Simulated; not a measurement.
# Tl4Ru2DyLa, r2SCAN: a self-consistent calculation at fixed positions

Program: an electronic-structure code (development build), plane waves with its own PAW datasets. The cell is a crystal's, with a point defect. It was generated, and needn't be a real material.

## Input

Lengths are in Å, energies in eV and positions fractional. Keys for the starting density, mixing and convergence are left out.

```yaml
crystal:
  lattice:
    - [4.405744, 0.057855, 0.048722]
    - [2.132046, -5.539646, -0.011853]
    - [-0.088297, -0.05361, -7.97802]
  atoms:
    - { symbol: Tl, position: [0.167913, 0.684336, 0.431119] }
    - { symbol: Tl, position: [0.877482, 0.315102, 0.939256] }
    - { symbol: Tl, position: [0.818024, 0.310724, 0.554321] }
    - { symbol: Tl, position: [0.233412, 0.656746, 0.053109] }
    - { symbol: Ru, position: [0.19114, 0.462023, 0.747617] }
    - { symbol: Ru, position: [0.724453, 0.548112, 0.269976] }
    - { symbol: Dy, position: [0.418755, 0.160954, 0.26272] }
    - { symbol: La, position: [0.60011, 0.830735, 0.716984] }
kpoints:
  mp_grid: { grid: [4, 3, 3], shift: [0.0, 0.0, 0.0] }
magnetization:
  spin_polarized: false
scf:
  occupations: { method: fermi_dirac, width: 0.015 }
  lower_state_search: standard
hamiltonian:
  pseudopotentials: { kind: paw }
  xc: r2scan
basis:
  ecutwfc: 500
```

## Result

- Free energy: -74493.0393 eV per cell, -9311.6299 eV per atom (its zero depends on the PAW datasets)
- Energy extrapolated to zero smearing: -74493.0294 eV per cell
- Valence electrons: 115
- k-points at the start of the run: 19
- Spin: not polarised

Electrons near each atom are the smooth valence density's integral over a sphere (radii in Å: Tl 1.40, Ru 1.40, Dy 1.40, La 1.40). The spheres may overlap, only waves up to 11 Å⁻¹ are summed, and the values aren't ionic charges.

| Atom | Electrons |
|---|---|
| Tl 1 | 11.56 |
| Tl 2 | 11.52 |
| Tl 3 | 11.56 |
| Tl 4 | 11.48 |
| Ru 5 | 15.38 |
| Ru 6 | 15.26 |
| Dy 7 | 17.78 |
| La 8 | 8.26 |

Long-wave Fourier components of the smooth valence density, as its integral over the cell times exp(-iG·r), in electrons:

| h k l | d, Å | Re | Im |
|---|---|---|---|
| 0 0 1 | 7.976 | -5.23 | -9.59 |
| 0 1 0 | 5.567 | -32.1 | -7.66 |
| 0 1 1 | 4.593 | -1.09 | -5.56 |
| 0 1 -1 | 4.538 | -1.60 | 3.97 |
| 1 0 0 | 4.131 | 0.20 | -5.48 |
| 1 1 0 | 4.060 | -5.44 | 0.64 |
| 0 0 2 | 3.988 | -17.7 | 4.43 |
| 1 0 -1 | 3.707 | 0.19 | -20.1 |
| 1 1 -1 | 3.641 | 3.20 | -3.04 |
| 1 0 1 | 3.631 | 2.78 | 11.2 |
| 1 1 1 | 3.596 | -0.91 | 0.24 |
| 0 1 2 | 3.262 | 2.98 | 3.97 |
| 0 1 -2 | 3.223 | -0.15 | 7.94 |
| 1 0 -2 | 2.906 | 19.6 | 0.14 |

This state isn't known to be the ground state.
